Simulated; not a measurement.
# Sn8Co4, r2SCAN: a self-consistent calculation at fixed positions

Program: an electronic-structure code (development build), plane waves with its own PAW datasets. The cell is a known structure type with other elements put in, at an estimated volume. It was generated, and needn't be a real material.

## Input

Lengths are in Å, energies in eV and positions fractional. Keys for the starting density, mixing and convergence are left out.

```yaml
crystal:
  lattice:
    - [-4.683225, 0.0, 2.631014]
    - [0.0, 0.0, 5.262029]
    - [0.0, 8.889262, 2.631014]
  atoms:
    - { symbol: Sn, position: [0.75, 0.5369, 0.4262] }
    - { symbol: Sn, position: [0.75, 0.7131, 0.0738] }
    - { symbol: Sn, position: [0.25, 0.4631, 0.5738] }
    - { symbol: Sn, position: [0.25, 0.2869, 0.9262] }
    - { symbol: Sn, position: [0.0702, 0.9649, 0.25] }
    - { symbol: Sn, position: [0.4298, 0.2851, 0.25] }
    - { symbol: Sn, position: [0.9298, 0.0351, 0.75] }
    - { symbol: Sn, position: [0.5702, 0.7149, 0.75] }
    - { symbol: Co, position: [0.75, 0.2529, 0.9942] }
    - { symbol: Co, position: [0.75, 0.9971, 0.5058] }
    - { symbol: Co, position: [0.25, 0.7471, 0.0058] }
    - { symbol: Co, position: [0.25, 0.0029, 0.4942] }
kpoints:
  mp_grid: { grid: [4, 4, 2], shift: [0.5, 0.0, 0.0] }
magnetization:
  spin_polarized: false
scf:
  occupations: { method: fermi_dirac }
  lower_state_search: "off"
hamiltonian:
  pseudopotentials: { kind: paw }
  xc: r2scan
basis:
  ecutwfc: 500
```

## Result

- Free energy: -68833.3952 eV per cell, -5736.1163 eV per atom (its zero depends on the PAW datasets)
- Energy extrapolated to zero smearing: -68833.2970 eV per cell
- Valence electrons: 180
- k-points at the start of the run: 12
- Spin: not polarised

Electrons near each atom are the smooth valence density's integral over a sphere (radii in Å: Sn 1.40, Co 1.39). The spheres may overlap, only waves up to 11 Å⁻¹ are summed, and the values aren't ionic charges.

| Atom | Electrons |
|---|---|
| Sn 1 | 12.31 |
| Sn 2 | 12.31 |
| Sn 3 | 12.31 |
| Sn 4 | 12.31 |
| Sn 5 | 12.33 |
| Sn 6 | 12.33 |
| Sn 7 | 12.33 |
| Sn 8 | 12.33 |
| Co 9 | 16.80 |
| Co 10 | 16.80 |
| Co 11 | 16.80 |
| Co 12 | 16.80 |

Long-wave Fourier components of the smooth valence density, as its integral over the cell times exp(-iG·r), in electrons:

| h k l | d, Å | Re | Im |
|---|---|---|---|
| 0 0 2 | 4.445 | 41.8 | 0.00 |
| 1 1 1 | 4.442 | 19.5 | 0.00 |
| 0 1 0 | 4.442 | 19.5 | 0.00 |
| 0 1 1 | 4.442 | -19.5 | 0.00 |
| 1 1 0 | 4.442 | 19.5 | 0.00 |
| 1 0 -1 | 4.143 | 1.21 | 0.00 |
| 1 0 1 | 4.143 | -1.21 | 0.00 |
| 0 1 2 | 3.628 | 12.5 | 0.00 |
| 1 1 2 | 3.628 | 12.5 | 0.00 |
| 1 1 -1 | 3.628 | 12.5 | 0.00 |
| 0 1 -1 | 3.628 | -12.5 | 0.00 |
| 0 1 3 | 2.810 | 9.74 | 0.00 |
| 0 1 -2 | 2.810 | -9.74 | 0.00 |
| 1 1 3 | 2.810 | -9.74 | 0.00 |

This state isn't known to be the ground state.
